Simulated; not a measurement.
# Sr2Cu6P5, PBE: a self-consistent calculation at fixed positions

Program: an electronic-structure code (development build), plane waves with its own PAW datasets. The cell is strained, with displaced atoms. It was generated, and needn't be a real material.

## Input

Lengths are in Å, energies in eV and positions fractional. Keys for the starting density, mixing and convergence are left out.

```yaml
crystal:
  lattice:
    - [0.007159, 4.210494, -0.003372]
    - [4.213076, 0.007159, 0.009252]
    - [2.082413, 2.118922, -12.616733]
  atoms:
    - { symbol: Sr, position: [0.295496, 0.36563, 0.30698] }
    - { symbol: Sr, position: [0.675242, 0.672172, 0.708829] }
    - { symbol: Cu, position: [0.077911, 0.545302, 0.908732], spin: 1.0 }
    - { symbol: Cu, position: [0.534976, 0.091239, 0.892143], spin: 1.0 }
    - { symbol: Cu, position: [0.97183, 0.427192, 0.093097], spin: 1.0 }
    - { symbol: Cu, position: [0.420727, 0.94946, 0.10767], spin: 1.0 }
    - { symbol: Cu, position: [0.740542, 0.241529, 0.492873], spin: 1.0 }
    - { symbol: Cu, position: [0.266346, 0.762574, 0.486435], spin: 1.0 }
    - { symbol: P, position: [0.545793, 0.489754, 0.01089] }
    - { symbol: P, position: [0.076703, 0.079351, 0.796211] }
    - { symbol: P, position: [0.892355, 0.879403, 0.197045] }
    - { symbol: P, position: [0.19149, 0.219228, 0.605594] }
    - { symbol: P, position: [0.85593, 0.837412, 0.404667] }
kpoints:
  mp_grid: { grid: [4, 4, 2], shift: [0.0, 0.0, 0.0] }
magnetization:
  spin_polarized: true
scf:
  occupations: { method: fermi_dirac }
hamiltonian:
  pseudopotentials: { kind: paw }
  xc: pbe
basis:
  ecutwfc: 420
```

## Result

- Free energy: -50622.5737 eV per cell, -3894.0441 eV per atom (its zero depends on the PAW datasets)
- Energy extrapolated to zero smearing: -50622.5101 eV per cell
- Valence electrons: 159
- k-points at the start of the run: 20
- Spin: collinear, with every site's spin moment under 0.01 μB

Electrons near each atom are the smooth valence density's integral over a sphere (radii in Å: Sr 1.40, Cu 1.40, P 1.39). The spheres may overlap, only waves up to 11 Å⁻¹ are summed, and the values aren't ionic charges.

| Atom | Electrons |
|---|---|
| Sr 1 | 8.15 |
| Sr 2 | 8.10 |
| Cu 3 | 18.61 |
| Cu 4 | 18.55 |
| Cu 5 | 18.78 |
| Cu 6 | 18.67 |
| Cu 7 | 18.66 |
| Cu 8 | 18.68 |
| P 9 | 4.74 |
| P 10 | 4.60 |
| P 11 | 4.58 |
| P 12 | 4.56 |
| P 13 | 4.80 |

Long-wave Fourier components of the smooth valence density, as its integral over the cell times exp(-iG·r), in electrons:

| h k l | d, Å | Re | Im |
|---|---|---|---|
| 0 0 1 | 12.620 | 17.4 | -2.32 |
| 0 0 2 | 6.310 | 43.8 | 4.79 |
| 0 0 3 | 4.207 | -42.0 | -8.90 |
| 0 1 0 | 4.159 | -2.21 | -5.49 |
| 1 0 1 | 4.154 | -4.89 | -8.32 |
| 0 1 1 | 4.153 | -6.20 | -5.00 |
| 1 0 0 | 4.152 | -2.05 | -8.53 |
| 0 1 -1 | 3.774 | -5.00 | -3.91 |
| 1 0 2 | 3.768 | 4.91 | -4.63 |
| 1 0 -1 | 3.763 | 9.21 | -2.73 |
| 0 1 2 | 3.760 | 0.34 | -5.57 |
| 0 1 -2 | 3.241 | -6.95 | -0.97 |
| 1 0 3 | 3.236 | 9.33 | -1.20 |
| 1 0 -2 | 3.231 | -1.43 | 0.07 |

This state isn't known to be the ground state.
